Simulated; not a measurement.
# ScGe2, PBE: a self-consistent calculation at fixed positions

Program: an electronic-structure code (development build), plane waves with its own PAW datasets. The cell is a known structure type with other elements put in, at an estimated volume. It was generated, and needn't be a real material.

## Input

Lengths are in Å, energies in eV and positions fractional. Keys for the starting density, mixing and convergence are left out.

```yaml
crystal:
  lattice:
    - [3.763857, 0.0, 0.0]
    - [-1.881928, 3.259601, 0.0]
    - [0.0, 0.0, 3.986892]
  atoms:
    - { symbol: Sc, position: [0.0, 0.0, 0.0] }
    - { symbol: Ge, position: [0.3333, 0.6667, 0.5] }
    - { symbol: Ge, position: [0.6666, 0.3333, 0.5] }
kpoints:
  mp_grid: { grid: [6, 6, 5], shift: [0.0, 0.0, 0.5] }
magnetization:
  spin_polarized: false
scf:
  occupations: { method: cold, width: 0.1234 }
  lower_state_search: "off"
hamiltonian:
  pseudopotentials: { kind: paw }
  xc: pbe
basis:
  ecutwfc: 420
```

## Result

- Free energy: -10724.8673 eV per cell, -3574.9558 eV per atom (its zero depends on the PAW datasets)
- Energy extrapolated to zero smearing: -10724.8650 eV per cell
- Valence electrons: 39
- k-points at the start of the run: 39
- Spin: not polarised

Electrons near each atom are the smooth valence density's integral over a sphere (radii in Å: Sc 1.40, Ge 1.40). The spheres may overlap, only waves up to 11 Å⁻¹ are summed, and the values aren't ionic charges.

| Atom | Electrons |
|---|---|
| Sc 1 | 9.63 |
| Ge 2 | 13.85 |
| Ge 3 | 13.85 |

Long-wave Fourier components of the smooth valence density, as its integral over the cell times exp(-iG·r), in electrons:

| h k l | d, Å | Re | Im |
|---|---|---|---|
| 0 0 1 | 3.987 | -14.4 | 0.00 |
| 0 1 0 | 3.260 | -3.38 | 0.00 |
| 1 0 0 | 3.260 | -3.39 | 0.00 |
| 1 -1 0 | 3.260 | -3.39 | 0.00 |
| 0 1 1 | 2.523 | 14.1 | 0.00 |
| 0 1 -1 | 2.523 | 14.1 | 0.00 |
| 1 0 1 | 2.523 | 14.1 | 0.00 |
| 1 0 -1 | 2.523 | 14.1 | 0.00 |
| 1 -1 1 | 2.523 | 14.1 | 0.00 |
| 1 -1 -1 | 2.523 | 14.1 | 0.00 |
| 0 0 2 | 1.993 | 18.6 | 0.00 |
| 1 1 0 | 1.882 | 17.6 | 0.00 |
| 1 -2 0 | 1.882 | 17.6 | 0.00 |
| 2 -1 0 | 1.882 | 17.6 | 0.01 |

This state isn't known to be the ground state.
